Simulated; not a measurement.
# Fe2Cr2F10, r2SCAN +U: a self-consistent calculation at fixed positions

Program: an electronic-structure code (development build), plane waves with its own PAW datasets. The cell is a known structure type with other elements put in, at an estimated volume. It was generated, and needn't be a real material.

## Input

Lengths are in Å, energies in eV and positions fractional. Keys for the starting density, mixing and convergence are left out.

```yaml
crystal:
  lattice:
    - [4.245693, 3.110838, 0.0]
    - [4.245693, -3.110838, 0.0]
    - [3.137985, 0.0, -6.590763]
  atoms:
    - { symbol: Fe, position: [0.5333, 0.4667, 0.75] }
    - { symbol: Fe, position: [0.4667, 0.5333, 0.25] }
    - { symbol: Cr, position: [0.0, 0.0, 0.0] }
    - { symbol: Cr, position: [0.0, 0.0, 0.5] }
    - { symbol: F, position: [0.9203, 0.0797, 0.75] }
    - { symbol: F, position: [0.0797, 0.9203, 0.25] }
    - { symbol: F, position: [0.718, 0.313, 0.0334] }
    - { symbol: F, position: [0.687, 0.282, 0.4666] }
    - { symbol: F, position: [0.282, 0.687, 0.9666] }
    - { symbol: F, position: [0.313, 0.718, 0.5334] }
    - { symbol: F, position: [0.7273, 0.7933, 0.1235] }
    - { symbol: F, position: [0.2067, 0.2727, 0.3765] }
    - { symbol: F, position: [0.2727, 0.2067, 0.8765] }
    - { symbol: F, position: [0.7933, 0.7273, 0.6235] }
kpoints:
  mp_grid: { grid: [4, 4, 3], shift: [0.5, 0.5, 0.5] }
magnetization:
  spin_polarized: false
scf:
  occupations: { method: fermi_dirac }
  lower_state_search: "off"
hamiltonian:
  pseudopotentials: { kind: paw }
  xc: r2scan
  hubbard:
    projectors: all-electron-ortho-atomic
    sites: [{ species: Cr, l: d, u: 3.26, j: 0.62 }]
basis:
  ecutwfc: 500
```

## Result

- Free energy: -23828.8193 eV per cell, -1702.0585 eV per atom (its zero depends on the PAW datasets)
- Energy extrapolated to zero smearing: -23828.6723 eV per cell
- Valence electrons: 130
- k-points at the start of the run: 16
- Spin: not polarised

Electrons near each atom are the smooth valence density's integral over a sphere (radii in Å: Fe 1.40, Cr 1.40, F 0.96). The spheres may overlap, only waves up to 11 Å⁻¹ are summed, and the values aren't ionic charges.

| Atom | Electrons |
|---|---|
| Fe 1 | 15.19 |
| Fe 2 | 15.19 |
| Cr 3 | 14.66 |
| Cr 4 | 14.66 |
| F 5 | 6.82 |
| F 6 | 6.82 |
| F 7 | 6.75 |
| F 8 | 6.75 |
| F 9 | 6.75 |
| F 10 | 6.75 |
| F 11 | 6.77 |
| F 12 | 6.77 |
| F 13 | 6.77 |
| F 14 | 6.77 |

Eigenvalues of the Hubbard occupation matrices (for one spin):

- Cr 3 3d: 0.14 0.18 0.21 0.66 0.91
- Cr 4 3d: 0.14 0.18 0.21 0.66 0.91

Long-wave Fourier components of the smooth valence density, as its integral over the cell times exp(-iG·r), in electrons:

| h k l | d, Å | Re | Im |
|---|---|---|---|
| 0 1 0 | 4.831 | 1.70 | 0.00 |
| 1 0 0 | 4.831 | 1.70 | 0.00 |
| 0 1 1 | 4.524 | 7.73 | 0.00 |
| 1 0 1 | 4.524 | -7.73 | 0.00 |
| 1 1 0 | 3.833 | 57.7 | 0.00 |
| 0 1 -1 | 3.474 | -4.45 | 0.00 |
| 1 0 -1 | 3.474 | 4.45 | 0.00 |
| 1 1 2 | 3.296 | 5.56 | 0.00 |
| 0 0 2 | 3.295 | 5.62 | 0.00 |
| 0 1 2 | 3.148 | 47.8 | 0.00 |
| 1 0 2 | 3.148 | 47.8 | 0.00 |
| 1 -1 0 | 3.111 | 47.7 | 0.00 |
| 1 -1 1 | 2.813 | 3.34 | 0.00 |
| 1 -1 -1 | 2.813 | -3.34 | 0.00 |

This state isn't known to be the ground state.
